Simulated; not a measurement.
# SnTl2Cl6, a composed functional: a self-consistent calculation at fixed positions

Program: an electronic-structure code (development build), plane waves with its own PAW datasets. The cell is a known structure type with other elements put in, then strained and with its atoms displaced. It was generated, and needn't be a real material.

## Input

Lengths are in Å, energies in eV and positions fractional. Keys for the starting density, mixing and convergence are left out.

```yaml
crystal:
  lattice:
    - [-0.024292, 4.908115, 4.872833]
    - [4.87419, 0.036872, 4.811669]
    - [4.905495, 4.878256, 0.005567]
  atoms:
    - { symbol: Sn, position: [0.994198, 0.006636, 0.009509] }
    - { symbol: Tl, position: [0.224041, 0.2628, 0.243875] }
    - { symbol: Tl, position: [0.720843, 0.730915, 0.790106] }
    - { symbol: Cl, position: [0.726029, 0.312637, 0.235278] }
    - { symbol: Cl, position: [0.265192, 0.763756, 0.249476] }
    - { symbol: Cl, position: [0.24132, 0.795393, 0.755148] }
    - { symbol: Cl, position: [0.743848, 0.273661, 0.737701] }
    - { symbol: Cl, position: [0.261188, 0.227644, 0.75193] }
    - { symbol: Cl, position: [0.761746, 0.794859, 0.223459] }
kpoints:
  mp_grid: { grid: [3, 3, 3], shift: [0.5, 0.0, 0.0] }
magnetization:
  spin_polarized: false
scf:
  occupations: { method: fermi_dirac }
  lower_state_search: "off"
hamiltonian:
  pseudopotentials: { kind: paw }
  xc: { exchange: r2scan, correlation: pbe }
basis:
  ecutwfc: 500
```

## Result

- Free energy: -35463.8714 eV per cell, -3940.4302 eV per atom (its zero depends on the PAW datasets)
- Energy extrapolated to zero smearing: -35463.8714 eV per cell
- Valence electrons: 82
- k-points at the start of the run: 14
- Spin: not polarised

Electrons near each atom are the smooth valence density's integral over a sphere (radii in Å: Sn 1.40, Tl 1.40, Cl 1.28). The spheres may overlap, only waves up to 11 Å⁻¹ are summed, and the values aren't ionic charges.

| Atom | Electrons |
|---|---|
| Sn 1 | 12.46 |
| Tl 2 | 11.10 |
| Tl 3 | 11.12 |
| Cl 4 | 6.23 |
| Cl 5 | 6.25 |
| Cl 6 | 6.34 |
| Cl 7 | 6.25 |
| Cl 8 | 6.29 |
| Cl 9 | 6.40 |

Long-wave Fourier components of the smooth valence density, as its integral over the cell times exp(-iG·r), in electrons:

| h k l | d, Å | Re | Im |
|---|---|---|---|
| 1 0 0 | 5.670 | 9.95 | 0.33 |
| 1 1 1 | 5.633 | 11.9 | -1.02 |
| 0 0 1 | 5.623 | 15.7 | -0.79 |
| 0 1 0 | 5.575 | 10.8 | -0.53 |
| 0 1 1 | 4.902 | 2.35 | 3.18 |
| 1 0 1 | 4.874 | 1.90 | -0.20 |
| 1 1 0 | 4.839 | 2.40 | -6.36 |
| 1 0 -1 | 3.463 | 15.6 | 5.19 |
| 1 1 2 | 3.459 | 16.2 | 0.69 |
| 2 1 1 | 3.458 | 15.9 | 5.19 |
| 1 -1 0 | 3.454 | 16.6 | -1.27 |
| 1 2 1 | 3.424 | 17.6 | 4.25 |
| 0 1 -1 | 3.411 | 15.6 | 1.56 |
| 1 -1 -1 | 2.963 | 7.63 | 1.35 |

This state isn't known to be the ground state.
